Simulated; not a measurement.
# DyAs, a composed functional +U: a self-consistent calculation at fixed positions

Program: an electronic-structure code (development build), plane waves with its own PAW datasets. The cell matches entry 9008623 of the Crystallography Open Database, at 0.990 times its volume per atom.

## Input

Lengths are in Å, energies in eV and positions fractional. Keys for the starting density, mixing and convergence are left out.

```yaml
crystal:
  lattice:
    - [0.0, 2.88076194, 2.88076194]
    - [2.88076194, 0.0, 2.88076194]
    - [2.88076194, 2.88076194, 0.0]
  atoms:
    - { symbol: Dy, position: [0.0, 0.0, 0.0] }
    - { symbol: As, position: [0.5, 0.5, 0.5] }
kpoints:
  mp_grid: { grid: [5, 5, 5], shift: [0.0, 0.0, 0.0] }
magnetization:
  spin_polarized: false
scf:
  occupations: { method: gaussian, width: 0.1222 }
hamiltonian:
  pseudopotentials: { kind: paw }
  xc: { exchange: pbe, correlation: none }
  hubbard:
    projectors: all-electron-ortho-atomic
    sites: [{ species: Dy, l: f, u_eff: 3.86 }]
basis:
  ecutwfc: 420
```

## Result

- Free energy: -15310.2121 eV per cell, -7655.1060 eV per atom (its zero depends on the PAW datasets)
- Energy extrapolated to zero smearing: -15310.1978 eV per cell
- Valence electrons: 35
- k-points at the start of the run: 63 (the crystal's symmetry wasn't imposed)
- Spin: not polarised

Electrons near each atom are the smooth valence density's integral over a sphere (radii in Å: Dy 1.40, As 1.40). The spheres may overlap, only waves up to 11 Å⁻¹ are summed, and the values aren't ionic charges.

| Atom | Electrons |
|---|---|
| Dy 1 | 17.90 |
| As 2 | 14.25 |

Eigenvalues of the Hubbard occupation matrices (for one spin):

- Dy 1 4f: 0.00 0.01 0.79 0.98 0.99 1.00 1.00

Long-wave Fourier components of the smooth valence density, as its integral over the cell times exp(-iG·r), in electrons:

| h k l | d, Å | Re | Im |
|---|---|---|---|
| 0 0 1 | 3.326 | 2.71 | 0.00 |
| 0 1 0 | 3.326 | 2.71 | 0.00 |
| 1 0 0 | 3.326 | 2.72 | 0.00 |
| 1 1 1 | 3.326 | 2.72 | 0.00 |
| 0 1 1 | 2.881 | 22.1 | 0.00 |
| 1 0 1 | 2.881 | 22.1 | 0.00 |
| 1 1 0 | 2.881 | 22.1 | 0.00 |
| 0 1 -1 | 2.037 | 16.1 | 0.00 |
| 1 0 -1 | 2.037 | 16.1 | 0.00 |
| 1 1 2 | 2.037 | 16.1 | 0.00 |
| 1 2 1 | 2.037 | 16.1 | 0.00 |
| 1 -1 0 | 2.037 | 16.1 | 0.00 |
| 2 1 1 | 2.037 | 16.1 | 0.00 |
| 0 1 2 | 1.737 | 1.09 | 0.00 |

This state isn't known to be the ground state.
